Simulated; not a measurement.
# Tl4O6, r2SCAN: a self-consistent calculation at fixed positions

Program: an electronic-structure code (development build), plane waves with its own PAW datasets. The cell is a known structure type with other elements put in, then strained and with its atoms displaced. It was generated, and needn't be a real material.

## Input

Lengths are in Å, energies in eV and positions fractional. Keys for the starting density, mixing and convergence are left out.

```yaml
crystal:
  lattice:
    - [5.288326, 0.034457, 0.039643]
    - [0.034457, 5.337442, 0.087678]
    - [0.039643, 0.087678, 5.289766]
  atoms:
    - { symbol: Tl, position: [0.748006, 0.748333, 0.75975] }
    - { symbol: Tl, position: [0.768277, 0.231692, 0.249734] }
    - { symbol: Tl, position: [0.226428, 0.271796, 0.743205] }
    - { symbol: Tl, position: [0.201599, 0.744502, 0.256182] }
    - { symbol: O, position: [0.965253, 0.528149, 0.483816] }
    - { symbol: O, position: [0.010599, 0.453992, 0.947509] }
    - { symbol: O, position: [0.49165, 0.003417, 0.504864] }
    - { symbol: O, position: [0.001047, 0.993927, 0.528415] }
    - { symbol: O, position: [0.477008, 0.020151, 0.970507] }
    - { symbol: O, position: [0.493376, 0.453728, 0.977903] }
kpoints:
  mp_grid: { grid: [4, 4, 4], shift: [0.5, 0.5, 0.0] }
magnetization:
  spin_polarized: false
scf:
  occupations: { method: gaussian, width: 0.0344 }
  lower_state_search: "off"
hamiltonian:
  pseudopotentials: { kind: paw }
  xc: r2scan
basis:
  ecutwfc: 500
```

## Result

- Free energy: -49232.5996 eV per cell, -4923.2600 eV per atom (its zero depends on the PAW datasets)
- Energy extrapolated to zero smearing: -49232.5989 eV per cell
- Valence electrons: 88
- k-points at the start of the run: 32
- Spin: not polarised

Electrons near each atom are the smooth valence density's integral over a sphere (radii in Å: Tl 1.40, O 0.95). The spheres may overlap, only waves up to 11 Å⁻¹ are summed, and the values aren't ionic charges.

| Atom | Electrons |
|---|---|
| Tl 1 | 11.26 |
| Tl 2 | 11.18 |
| Tl 3 | 11.70 |
| Tl 4 | 11.22 |
| O 5 | 5.69 |
| O 6 | 5.76 |
| O 7 | 5.54 |
| O 8 | 5.65 |
| O 9 | 5.52 |
| O 10 | 5.57 |

Long-wave Fourier components of the smooth valence density, as the integral over the cell of the density times exp(-iG·r), in electrons:

| h k l | d, Å | Re | Im |
|---|---|---|---|
| 0 1 0 | 5.335 | -0.14 | -2.67 |
| 1 0 0 | 5.288 | 5.43 | 0.00 |
| 0 0 1 | 5.287 | -0.49 | 4.16 |
| 0 1 1 | 3.819 | -8.94 | -5.51 |
| 1 1 0 | 3.779 | -10.9 | 2.65 |
| 1 0 1 | 3.767 | -9.70 | -2.92 |
| 1 -1 0 | 3.732 | -9.36 | -1.30 |
| 1 0 -1 | 3.712 | -10.9 | 1.18 |
| 0 1 -1 | 3.695 | -10.4 | -2.12 |
| 1 1 1 | 3.125 | 2.59 | -28.3 |
| 1 -1 -1 | 3.067 | 3.11 | -25.5 |
| 1 -1 1 | 3.031 | -1.89 | 28.2 |
| 1 1 -1 | 3.027 | -2.76 | 28.4 |
| 0 2 0 | 2.667 | -0.85 | 1.93 |

This state isn't known to be the ground state.
